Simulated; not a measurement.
# PdF, a composed functional: a self-consistent calculation at fixed positions

Program: an electronic-structure code (development build), plane waves with its own PAW datasets. The cell is a known structure type with other elements put in, at an estimated volume. It was generated, and needn't be a real material.

## Input

Lengths are in Å, energies in eV and positions fractional. Keys for the starting density, mixing and convergence are left out.

```yaml
crystal:
  lattice:
    - [0.0, 2.156643, 2.156643]
    - [2.156643, 0.0, 2.156643]
    - [2.156643, 2.156643, 0.0]
  atoms:
    - { symbol: Pd, position: [0.0, 0.0, 0.0] }
    - { symbol: F, position: [0.25, 0.25, 0.25] }
kpoints:
  mp_grid: { grid: [7, 7, 7], shift: [0.0, 0.0, 0.0] }
magnetization:
  spin_polarized: false
scf:
  occupations: { method: fermi_dirac }
  lower_state_search: "off"
hamiltonian:
  pseudopotentials: { kind: paw }
  xc: { exchange: { b88: 0.26, slater: 0.74 }, correlation: pbe }
basis:
  ecutwfc: 420
```

## Result

- Free energy: -7629.7777 eV per cell, -3814.8889 eV per atom (its zero depends on the PAW datasets)
- Energy extrapolated to zero smearing: -7629.7407 eV per cell
- Valence electrons: 25
- k-points at the start of the run: 20
- Spin: not polarised

Electrons near each atom are the smooth valence density's integral over a sphere (radii in Å: Pd 1.40, F 0.96). The spheres may overlap, only waves up to 11 Å⁻¹ are summed, and the values aren't ionic charges.

| Atom | Electrons |
|---|---|
| Pd 1 | 18.50 |
| F 2 | 7.06 |

Long-wave Fourier components of the smooth valence density, as its integral over the cell times exp(-iG·r), in electrons:

| h k l | d, Å | Re | Im |
|---|---|---|---|
| 0 0 1 | 2.490 | 9.83 | -4.69 |
| 0 1 0 | 2.490 | 9.83 | -4.69 |
| 1 0 0 | 2.490 | 9.83 | -4.69 |
| 1 1 1 | 2.490 | 9.83 | 4.69 |
| 0 1 1 | 2.157 | 4.04 | 0.00 |
| 1 0 1 | 2.157 | 4.04 | 0.00 |
| 1 1 0 | 2.157 | 4.04 | 0.00 |
| 0 1 -1 | 1.525 | 7.18 | 0.00 |
| 1 0 -1 | 1.525 | 7.18 | 0.00 |
| 1 1 2 | 1.525 | 7.18 | 0.00 |
| 1 2 1 | 1.525 | 7.18 | 0.00 |
| 1 -1 0 | 1.525 | 7.18 | 0.00 |
| 2 1 1 | 1.525 | 7.18 | 0.00 |
| 0 1 2 | 1.300 | 2.79 | 2.03 |

This state isn't known to be the ground state.
